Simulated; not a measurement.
# SbMgCu, a composed functional: a self-consistent calculation at fixed positions

Program: an electronic-structure code (development build), plane waves with its own PAW datasets. The cell is strained, with displaced atoms. It was generated, and needn't be a real material.

## Input

Lengths are in Å, energies in eV and positions fractional. Keys for the starting density, mixing and convergence are left out.

```yaml
crystal:
  lattice:
    - [0.041135, 3.000334, 3.131616]
    - [3.039368, 0.030232, 3.14252]
    - [3.041846, 3.013715, 0.027754]
  atoms:
    - { symbol: Sb, position: [0.002639, 0.998722, 0.997877] }
    - { symbol: Mg, position: [0.503545, 0.489134, 0.508383] }
    - { symbol: Cu, position: [0.277613, 0.235882, 0.24713] }
kpoints:
  mp_grid: { grid: [5, 5, 5], shift: [0.0, 0.5, 0.5] }
magnetization:
  spin_polarized: false
scf:
  occupations: { method: cold, width: 0.0528 }
  lower_state_search: "off"
hamiltonian:
  pseudopotentials: { kind: paw }
  xc:
    exchange: { pbe: { weight: 1.0, kappa: 0.966, mu: 0.2352 } }
    correlation: pbesol
basis:
  ecutwfc: 420
```

## Result

- Free energy: -15079.3700 eV per cell, -5026.4567 eV per atom (its zero depends on the PAW datasets)
- Energy extrapolated to zero smearing: -15079.3698 eV per cell
- Valence electrons: 44
- k-points at the start of the run: 63
- Spin: not polarised

Electrons near each atom are the smooth valence density's integral over a sphere (radii in Å: Sb 1.40, Mg 1.40, Cu 1.40). The spheres may overlap, only waves up to 11 Å⁻¹ are summed, and the values aren't ionic charges.

| Atom | Electrons |
|---|---|
| Sb 1 | 13.33 |
| Mg 2 | 9.05 |
| Cu 3 | 18.84 |

Long-wave Fourier components of the smooth valence density, as the integral over the cell of the density times exp(-iG·r), in electrons:

| h k l | d, Å | Re | Im |
|---|---|---|---|
| 1 1 1 | 3.553 | 3.58 | 15.7 |
| 0 0 1 | 3.511 | 2.79 | -15.0 |
| 0 1 0 | 3.505 | 3.88 | -15.9 |
| 1 0 0 | 3.489 | -0.22 | -15.3 |
| 1 1 0 | 3.123 | 1.61 | 1.52 |
| 0 1 1 | 3.020 | 1.50 | -1.26 |
| 1 0 1 | 2.992 | 1.54 | 1.70 |
| 1 2 1 | 2.184 | 24.6 | 0.72 |
| 2 1 1 | 2.166 | 24.1 | -3.12 |
| 1 0 -1 | 2.157 | 24.1 | -2.30 |
| 0 1 -1 | 2.155 | 24.2 | 1.54 |
| 1 1 2 | 2.141 | 24.2 | -0.83 |
| 1 -1 0 | 2.110 | 23.5 | -3.76 |
| 2 2 1 | 1.882 | -1.77 | -10.8 |

This state isn't known to be the ground state.
